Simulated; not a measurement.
# BiCl2Sb2, PBE: a self-consistent calculation at fixed positions

Program: an electronic-structure code (development build), plane waves with its own PAW datasets. The cell is a known structure type with other elements put in, then strained and with its atoms displaced. It was generated, and needn't be a real material.

## Input

Lengths are in Å, energies in eV and positions fractional. Keys for the starting density, mixing and convergence are left out.

```yaml
crystal:
  lattice:
    - [-0.002142, 4.205269, -0.062967]
    - [4.218127, -0.002142, 0.009302]
    - [2.091051, 2.216243, -7.668376]
  atoms:
    - { symbol: Bi, position: [0.999561, 0.997206, 0.002098] }
    - { symbol: Cl, position: [0.758323, 0.251536, 0.494446] }
    - { symbol: Cl, position: [0.236868, 0.72889, 0.504423] }
    - { symbol: Sb, position: [0.370707, 0.38214, 0.253871] }
    - { symbol: Sb, position: [0.635998, 0.640445, 0.742521] }
kpoints:
  mp_grid: { grid: [5, 5, 3], shift: [0.5, 0.5, 0.5] }
magnetization:
  spin_polarized: false
scf:
  occupations: { method: fermi_dirac }
  lower_state_search: "off"
hamiltonian:
  pseudopotentials: { kind: paw }
  xc: pbe
basis:
  ecutwfc: 420
```

## Result

- Free energy: -27523.8486 eV per cell, -5504.7697 eV per atom (its zero depends on the PAW datasets)
- Energy extrapolated to zero smearing: -27523.7983 eV per cell
- Valence electrons: 59
- k-points at the start of the run: 38
- Spin: not polarised

Electrons near each atom are the smooth valence density's integral over a sphere (radii in Å: Bi 1.40, Cl 1.28, Sb 1.40). The spheres may overlap, only waves up to 11 Å⁻¹ are summed, and the values aren't ionic charges.

| Atom | Electrons |
|---|---|
| Bi 1 | 12.69 |
| Cl 2 | 6.25 |
| Cl 3 | 6.26 |
| Sb 4 | 12.80 |
| Sb 5 | 12.80 |

Long-wave Fourier components of the smooth valence density, as its integral over the cell times exp(-iG·r), in electrons:

| h k l | d, Å | Re | Im |
|---|---|---|---|
| 0 0 1 | 7.639 | -0.15 | -0.23 |
| 1 0 1 | 4.085 | -5.56 | 0.04 |
| 0 1 0 | 4.071 | -5.25 | 1.19 |
| 0 1 1 | 4.061 | -4.47 | 0.98 |
| 1 0 0 | 4.022 | -3.64 | 0.34 |
| 0 0 2 | 3.820 | -1.84 | -0.67 |
| 1 0 2 | 3.291 | 22.2 | -0.17 |
| 0 1 -1 | 3.256 | 23.2 | -0.82 |
| 0 1 2 | 3.241 | 22.1 | -0.72 |
| 1 0 -1 | 3.195 | 21.7 | -0.33 |
| 1 -1 0 | 2.979 | 18.2 | 1.07 |
| 1 1 1 | 2.976 | 18.2 | -1.90 |
| 1 -1 1 | 2.799 | 13.3 | -0.48 |
| 1 1 2 | 2.790 | 13.5 | 0.47 |

This state isn't known to be the ground state.
